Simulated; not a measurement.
# Dy2O6Pb2, PBE +U: a self-consistent calculation at fixed positions

Program: an electronic-structure code (development build), plane waves with its own PAW datasets. The cell is a known structure type with other elements put in, at an estimated volume. It was generated, and needn't be a real material.

## Input

Lengths are in Å, energies in eV and positions fractional. Keys for the starting density, mixing and convergence are left out.

```yaml
crystal:
  lattice:
    - [-2.85987154, 4.03533762, 2.88653237]
    - [5.71974309, 0.0, 0.0]
    - [2.85987154, 4.03533762, -2.88653237]
  atoms:
    - { symbol: Dy, position: [0.2467, 0.9967, 0.2533], spin: 5.0 }
    - { symbol: Dy, position: [0.7533, 0.0033, 0.7467], spin: 5.0 }
    - { symbol: O, position: [0.2187, 0.5, 0.7187] }
    - { symbol: O, position: [0.7813, 0.0, 0.2813] }
    - { symbol: O, position: [0.7813, 0.5, 0.2813] }
    - { symbol: O, position: [0.2187, 0.0, 0.7187] }
    - { symbol: O, position: [0.6953, 0.4453, 0.8047] }
    - { symbol: O, position: [0.3047, 0.5547, 0.1953] }
    - { symbol: Pb, position: [0.5, 0.5, 0.5] }
    - { symbol: Pb, position: [0.0, 0.5, 0.0] }
kpoints:
  mp_grid: { grid: [4, 5, 4], shift: [0.0, 0.0, 0.0] }
magnetization:
  spin_polarized: true
scf:
  occupations: { method: tetrahedron }
hamiltonian:
  pseudopotentials: { kind: paw }
  xc: pbe
  hubbard:
    projectors: all-electron-ortho-atomic
    sites: [{ species: Dy, l: f, u_eff: 3.4 }]
total_charge: 1
basis:
  ecutwfc: 420
```

## Result

- Free energy: -48440.8584 eV per cell, -4844.0858 eV per atom (its zero depends on the PAW datasets)
- Valence electrons: 103
- k-points at the start of the run: 42 (the crystal's symmetry wasn't imposed)
- Spin: collinear
- Total spin moment of the cell: about 9.1 μB

Electrons near each atom are the smooth valence density's integral over a sphere (radii in Å: Dy 1.40, O 0.95, Pb 1.40). The spheres may overlap, only waves up to 11 Å⁻¹ are summed, and the values aren't ionic charges. The spin moments are the program's own, from other spheres that don't overlap.

| Atom | Electrons | Spin moment, μB |
|---|---|---|
| Dy 1 | 17.52 | 4.57 |
| Dy 2 | 17.52 | 4.58 |
| O 3 | 5.73 | -0.01 |
| O 4 | 5.73 | -0.01 |
| O 5 | 5.73 | -0.01 |
| O 6 | 5.73 | -0.01 |
| O 7 | 5.73 | -0.01 |
| O 8 | 5.73 | -0.01 |
| Pb 9 | 12.72 | -0.01 |
| Pb 10 | 12.72 | -0.01 |

Long-wave Fourier components of the smooth valence density, as its integral over the cell times exp(-iG·r), in electrons:

| h k l | d, Å | Re | Im |
|---|---|---|---|
| 0 0 1 | 4.696 | -1.26 | 0.00 |
| 1 0 0 | 4.696 | 1.26 | 0.00 |
| 0 1 0 | 4.063 | 1.01 | 0.00 |
| 1 -1 -1 | 4.063 | 1.02 | 0.00 |
| 1 0 1 | 4.035 | -2.07 | 0.00 |
| 1 0 -1 | 2.886 | 27.9 | 0.00 |
| 1 -1 1 | 2.863 | -30.3 | 0.00 |
| 1 1 1 | 2.863 | -30.3 | 0.00 |
| 0 1 2 | 2.863 | -30.3 | 0.00 |
| 2 -1 0 | 2.863 | -30.3 | 0.00 |
| 1 -2 -1 | 2.860 | 29.7 | 0.00 |
| 0 1 -1 | 2.455 | -5.84 | 0.00 |
| 1 1 0 | 2.455 | 5.84 | 0.00 |
| 1 -1 -2 | 2.455 | -5.84 | 0.00 |

This state isn't known to be the ground state. An open f shell has many self-consistent states, and a run often ends in a higher one.
